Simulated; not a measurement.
# Pb2Ti2O6, r2SCAN +U: a self-consistent calculation at fixed positions

Program: an electronic-structure code (development build), plane waves with its own PAW datasets. The cell matches entry 2107526 of the Crystallography Open Database, at 0.963 times its volume per atom.

## Input

Lengths are in Å, energies in eV and positions fractional. Keys for the starting density, mixing and convergence are left out.

```yaml
crystal:
  lattice:
    - [3.89454428, 0.0, 3.98994506]
    - [0.0, 3.89454428, 0.0]
    - [3.89454428, 0.0, -3.98994506]
  atoms:
    - { symbol: Pb, position: [0.0, 0.0, 0.0] }
    - { symbol: Pb, position: [0.5, 0.0, 0.5] }
    - { symbol: Ti, position: [0.0125, 0.5, 0.4875] }
    - { symbol: Ti, position: [0.5125, 0.5, 0.9875] }
    - { symbol: O, position: [0.286, 0.5, 0.214] }
    - { symbol: O, position: [0.786, 0.5, 0.714] }
    - { symbol: O, position: [0.036, 0.0, 0.464] }
    - { symbol: O, position: [0.536, 0.0, 0.964] }
    - { symbol: O, position: [0.286, 0.5, 0.714] }
    - { symbol: O, position: [0.786, 0.5, 0.214] }
kpoints:
  mp_grid: { grid: [3, 5, 3], shift: [0.5, 0.5, 0.5] }
magnetization:
  spin_polarized: true
scf:
  occupations: { method: methfessel_paxton, width: 0.0138 }
hamiltonian:
  pseudopotentials: { kind: paw }
  xc: r2scan
  hubbard: { projectors: atomic, sites: [{ species: Ti, l: d, u_eff: 4.5 }] }
basis:
  ecutwfc: 500
```

## Result

- Free energy: -32261.4635 eV per cell, -3226.1463 eV per atom (its zero depends on the PAW datasets)
- Energy extrapolated to zero smearing: -32261.4635 eV per cell
- Valence electrons: 88
- k-points at the start of the run: 12
- Spin: collinear, with every site's spin moment under 0.01 μB

Electrons near each atom are the smooth valence density's integral over a sphere (radii in Å: Pb 1.40, Ti 1.40, O 0.95). The spheres may overlap, only waves up to 11 Å⁻¹ are summed, and the values aren't ionic charges.

| Atom | Electrons |
|---|---|
| Pb 1 | 11.81 |
| Pb 2 | 11.81 |
| Ti 3 | 12.00 |
| Ti 4 | 12.00 |
| O 5 | 5.77 |
| O 6 | 5.77 |
| O 7 | 5.77 |
| O 8 | 5.77 |
| O 9 | 5.77 |
| O 10 | 5.77 |

Long-wave Fourier components of the smooth valence density, as its integral over the cell times exp(-iG·r), in electrons:

| h k l | d, Å | Re | Im |
|---|---|---|---|
| 1 0 -1 | 3.990 | -7.40 | 7.09 |
| 0 1 0 | 3.894 | -8.60 | 0.00 |
| 1 0 1 | 3.894 | -8.60 | 0.00 |
| 1 1 -1 | 2.787 | 19.3 | 1.68 |
| 1 -1 -1 | 2.787 | 19.3 | 1.68 |
| 2 0 0 | 2.787 | 19.3 | 1.67 |
| 0 0 2 | 2.787 | 19.3 | -1.67 |
| 1 1 1 | 2.754 | 18.3 | 0.00 |
| 1 -1 1 | 2.754 | 18.3 | 0.00 |
| 0 1 2 | 2.266 | 19.0 | 7.77 |
| 0 1 -2 | 2.266 | 19.0 | -7.77 |
| 2 1 0 | 2.266 | 19.0 | -7.77 |
| 2 -1 0 | 2.266 | 19.0 | -7.77 |
| 2 0 -2 | 1.995 | 28.8 | -17.4 |

This state isn't known to be the ground state.
